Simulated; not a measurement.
# CaMg2Bi2, PBE: a self-consistent calculation at fixed positions

Program: an electronic-structure code (development build), plane waves with its own PAW datasets. The cell is a known structure type with other elements put in, at an estimated volume. It was generated, and needn't be a real material.

## Input

Lengths are in Å, energies in eV and positions fractional. Keys for the starting density, mixing and convergence are left out.

```yaml
crystal:
  lattice:
    - [2.287207, 3.961559, 0.0]
    - [-2.287207, 3.961559, 0.0]
    - [0.0, 0.0, 7.51511]
  atoms:
    - { symbol: Ca, position: [0.0, 0.0, 0.0] }
    - { symbol: Mg, position: [0.3333, 0.3334, 0.6342] }
    - { symbol: Mg, position: [0.6667, 0.6666, 0.3658] }
    - { symbol: Bi, position: [0.3333, 0.3334, 0.2507] }
    - { symbol: Bi, position: [0.6667, 0.6666, 0.7493] }
kpoints:
  mp_grid: { grid: [5, 5, 3], shift: [0.0, 0.0, 0.5] }
magnetization:
  spin_polarized: false
scf:
  occupations: { method: fermi_dirac }
  lower_state_search: "off"
hamiltonian:
  pseudopotentials: { kind: paw }
  xc: pbe
basis:
  ecutwfc: 420
```

## Result

- Free energy: -30459.9449 eV per cell, -6091.9890 eV per atom (its zero depends on the PAW datasets)
- Energy extrapolated to zero smearing: -30459.9440 eV per cell
- Valence electrons: 60
- k-points at the start of the run: 24
- Spin: not polarised

Electrons near each atom are the smooth valence density's integral over a sphere (radii in Å: Ca 1.40, Mg 1.40, Bi 1.40). The spheres may overlap, only waves up to 11 Å⁻¹ are summed, and the values aren't ionic charges.

| Atom | Electrons |
|---|---|
| Ca 1 | 8.43 |
| Mg 2 | 9.02 |
| Mg 3 | 9.02 |
| Bi 4 | 13.15 |
| Bi 5 | 13.15 |

Long-wave Fourier components of the smooth valence density, as its integral over the cell times exp(-iG·r), in electrons:

| h k l | d, Å | Re | Im |
|---|---|---|---|
| 0 0 1 | 7.515 | -3.60 | 0.00 |
| 1 0 0 | 3.962 | -11.3 | 0.00 |
| 1 1 0 | 3.962 | -11.3 | 0.00 |
| 0 1 0 | 3.962 | -11.4 | 0.00 |
| 0 0 2 | 3.758 | -14.9 | 0.00 |
| 1 0 1 | 3.505 | 5.01 | 0.00 |
| 1 0 -1 | 3.505 | 17.6 | 0.00 |
| 1 1 1 | 3.505 | 17.6 | 0.00 |
| 1 1 -1 | 3.505 | 5.01 | 0.00 |
| 0 1 1 | 3.505 | 5.02 | 0.00 |
| 0 1 -1 | 3.505 | 17.6 | 0.00 |
| 1 0 2 | 2.726 | 1.44 | 0.00 |
| 1 0 -2 | 2.726 | 24.5 | 0.00 |
| 1 1 2 | 2.726 | 24.5 | 0.00 |

This state isn't known to be the ground state.
